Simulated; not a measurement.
# YbSn, a composed functional +U: a self-consistent calculation at fixed positions

Program: an electronic-structure code (development build), plane waves with its own PAW datasets. The cell is a known structure type with other elements put in, then strained and with its atoms displaced. It was generated, and needn't be a real material.

## Input

Lengths are in Å, energies in eV and positions fractional. Keys for the starting density, mixing and convergence are left out.

```yaml
crystal:
  lattice:
    - [0.022071, 2.928081, 2.814834]
    - [2.823214, -0.013246, 2.850151]
    - [2.816493, 2.956677, -0.006525]
  atoms:
    - { symbol: Yb, position: [0.469342, 0.528187, 0.4889] }
    - { symbol: Sn, position: [0.970139, 0.038631, 0.954816] }
kpoints:
  mp_grid: { grid: [6, 5, 5], shift: [0.5, 0.0, 0.0] }
magnetization:
  spin_polarized: false
scf:
  occupations: { method: fermi_dirac }
hamiltonian:
  pseudopotentials: { kind: paw }
  xc: { exchange: r2scan, correlation: pbesol }
  hubbard: { projectors: atomic, sites: [{ species: Yb, l: f, u_eff: 5.03 }] }
basis:
  ecutwfc: 500
```

## Result

- Free energy: -19864.3823 eV per cell, -9932.1912 eV per atom (its zero depends on the PAW datasets)
- Energy extrapolated to zero smearing: -19864.3434 eV per cell
- Valence electrons: 38
- k-points at the start of the run: 75
- Spin: not polarised

Electrons near each atom are the smooth valence density's integral over a sphere (radii in Å: Yb 1.40, Sn 1.40). The spheres may overlap, only waves up to 11 Å⁻¹ are summed, and the values aren't ionic charges.

| Atom | Electrons |
|---|---|
| Yb 1 | 22.34 |
| Sn 2 | 12.56 |

Eigenvalues of the Hubbard occupation matrices (for one spin):

- Yb 1 4f: 0.98 0.98 0.98 0.98 0.99 0.99 1.00

Long-wave Fourier components of the smooth valence density, as its integral over the cell times exp(-iG·r), in electrons:

| h k l | d, Å | Re | Im |
|---|---|---|---|
| 0 1 0 | 3.327 | -8.57 | 0.94 |
| 0 0 1 | 3.315 | -8.88 | 1.28 |
| 1 1 1 | 3.307 | -8.72 | 0.54 |
| 1 0 0 | 3.272 | -8.35 | -1.68 |
| 1 0 1 | 2.949 | 22.9 | 7.90 |
| 1 1 0 | 2.835 | 23.6 | -0.18 |
| 0 1 1 | 2.809 | 23.4 | -1.37 |
| 0 1 -1 | 2.059 | 16.6 | -5.71 |
| 1 1 2 | 2.039 | 16.7 | 4.49 |
| 2 1 1 | 2.029 | 16.5 | 5.48 |
| 1 -1 0 | 2.028 | 16.1 | 6.59 |
| 1 2 1 | 2.006 | 17.1 | -1.17 |
| 1 0 -1 | 1.985 | 16.9 | 0.97 |
| 1 0 2 | 1.772 | -6.66 | -0.41 |

This state isn't known to be the ground state.
